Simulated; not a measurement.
# Ni2BBr6, PBEsol: a self-consistent calculation at fixed positions

Program: an electronic-structure code (development build), plane waves with its own PAW datasets. The cell is a known structure type with other elements put in, then strained and with its atoms displaced. It was generated, and needn't be a real material.

## Input

Lengths are in Å, energies in eV and positions fractional. Keys for the starting density, mixing and convergence are left out.

```yaml
crystal:
  lattice:
    - [-0.036239, 4.971949, 5.049721]
    - [5.155082, -0.03607, 5.049552]
    - [5.040971, 4.85767, 0.078041]
  atoms:
    - { symbol: Ni, position: [0.25751, 0.264477, 0.233985] }
    - { symbol: Ni, position: [0.732811, 0.754655, 0.755173] }
    - { symbol: B, position: [0.493644, 0.5098, 0.497802] }
    - { symbol: Br, position: [0.287078, 0.69985, 0.29001] }
    - { symbol: Br, position: [0.290302, 0.705463, 0.709644] }
    - { symbol: Br, position: [0.718129, 0.301374, 0.691381] }
    - { symbol: Br, position: [0.706985, 0.288938, 0.295718] }
    - { symbol: Br, position: [0.28788, 0.282916, 0.710362] }
    - { symbol: Br, position: [0.711244, 0.714677, 0.289408] }
kpoints:
  mp_grid: { grid: [3, 3, 3], shift: [0.0, 0.0, 0.0] }
magnetization:
  spin_polarized: false
scf:
  occupations: { method: fermi_dirac }
  lower_state_search: "off"
hamiltonian:
  pseudopotentials: { kind: paw }
  xc: pbesol
basis:
  ecutwfc: 420
```

## Result

- Free energy: -28172.8463 eV per cell, -3130.3163 eV per atom (its zero depends on the PAW datasets)
- Energy extrapolated to zero smearing: -28172.4977 eV per cell
- Valence electrons: 81
- k-points at the start of the run: 14
- Spin: not polarised

Electrons near each atom are the smooth valence density's integral over a sphere (radii in Å: Ni 1.38, B 1.15, Br 1.40). The spheres may overlap, only waves up to 11 Å⁻¹ are summed, and the values aren't ionic charges.

| Atom | Electrons |
|---|---|
| Ni 1 | 16.63 |
| Ni 2 | 16.63 |
| B 3 | 3.07 |
| Br 4 | 6.14 |
| Br 5 | 6.13 |
| Br 6 | 6.14 |
| Br 7 | 6.09 |
| Br 8 | 6.08 |
| Br 9 | 6.11 |

Long-wave Fourier components of the smooth valence density, as its integral over the cell times exp(-iG·r), in electrons:

| h k l | d, Å | Re | Im |
|---|---|---|---|
| 1 0 0 | 5.853 | -12.7 | -0.16 |
| 0 1 0 | 5.850 | -12.0 | 0.13 |
| 1 1 1 | 5.796 | -8.38 | -0.14 |
| 0 0 1 | 5.677 | -8.96 | -0.10 |
| 0 1 1 | 5.114 | -18.1 | 1.36 |
| 1 1 0 | 5.010 | -18.4 | 0.86 |
| 1 0 1 | 4.931 | -18.1 | -2.34 |
| 1 2 1 | 3.607 | 24.5 | -1.80 |
| 1 -1 0 | 3.604 | 24.9 | 2.93 |
| 1 0 -1 | 3.551 | 24.5 | -0.77 |
| 2 1 1 | 3.543 | 24.1 | 0.95 |
| 1 1 2 | 3.497 | 24.9 | 0.64 |
| 0 1 -1 | 3.486 | 24.8 | -2.27 |
| 0 2 1 | 3.103 | -0.13 | 0.11 |

This state isn't known to be the ground state.
